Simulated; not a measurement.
# HgC2N2Se2, PBE: a self-consistent calculation at fixed positions

Program: an electronic-structure code (development build), plane waves with its own PAW datasets. The cell is a known structure type with other elements put in, at an estimated volume. It was generated, and needn't be a real material.

## Input

Lengths are in Å, energies in eV and positions fractional. Keys for the starting density, mixing and convergence are left out.

```yaml
crystal:
  lattice:
    - [0.0, 4.048952, 0.0]
    - [5.758635, -2.024476, 0.0]
    - [1.831835, 0.0, -6.446938]
  atoms:
    - { symbol: Hg, position: [0.0, 0.0, 0.0] }
    - { symbol: C, position: [0.76443, 0.52886, 0.78138] }
    - { symbol: C, position: [0.23557, 0.47114, 0.21862] }
    - { symbol: "N", position: [0.86195, 0.7239, 0.82706] }
    - { symbol: "N", position: [0.13805, 0.2761, 0.17294] }
    - { symbol: Se, position: [0.61852, 0.23704, 0.73194] }
    - { symbol: Se, position: [0.38148, 0.76296, 0.26806] }
kpoints:
  mp_grid: { grid: [5, 3, 3], shift: [0.5, 0.5, 0.0] }
magnetization:
  spin_polarized: false
scf:
  occupations: { method: fermi_dirac, width: 0.0159 }
  lower_state_search: "off"
hamiltonian:
  pseudopotentials: { kind: paw }
  xc: pbe
basis:
  ecutwfc: 420
```

## Result

- Free energy: -26017.7495 eV per cell, -3716.8214 eV per atom (its zero depends on the PAW datasets)
- Energy extrapolated to zero smearing: -26017.7495 eV per cell
- Valence electrons: 70
- k-points at the start of the run: 23
- Spin: not polarised

Electrons near each atom are the smooth valence density's integral over a sphere (radii in Å: Hg 1.40, C 1.06, N 1.02, Se 1.40). The spheres may overlap, only waves up to 11 Å⁻¹ are summed, and the values aren't ionic charges.

| Atom | Electrons |
|---|---|
| Hg 1 | 18.56 |
| C 2 | 4.46 |
| C 3 | 4.46 |
| N 4 | 5.15 |
| N 5 | 5.15 |
| Se 6 | 15.25 |
| Se 7 | 15.25 |

Long-wave Fourier components of the smooth valence density, as its integral over the cell times exp(-iG·r), in electrons:

| h k l | d, Å | Re | Im |
|---|---|---|---|
| 0 0 1 | 6.447 | 20.1 | 0.00 |
| 0 1 0 | 5.539 | 11.4 | 0.00 |
| 0 1 1 | 4.918 | 32.6 | 0.00 |
| 1 0 0 | 3.803 | 2.12 | 0.00 |
| 1 -1 0 | 3.803 | 2.12 | 0.00 |
| 0 1 -1 | 3.728 | -3.87 | 0.00 |
| 1 0 1 | 3.419 | -7.65 | 0.00 |
| 1 -1 -1 | 3.419 | -7.65 | 0.00 |
| 0 0 2 | 3.224 | -17.1 | 0.00 |
| 0 1 2 | 3.191 | 5.20 | 0.00 |
| 1 0 -1 | 3.149 | 41.1 | 0.00 |
| 1 -1 1 | 3.149 | 41.1 | 0.00 |
| 0 2 1 | 2.842 | 19.0 | 0.00 |
| 0 2 0 | 2.770 | -11.1 | 0.00 |

This state isn't known to be the ground state.
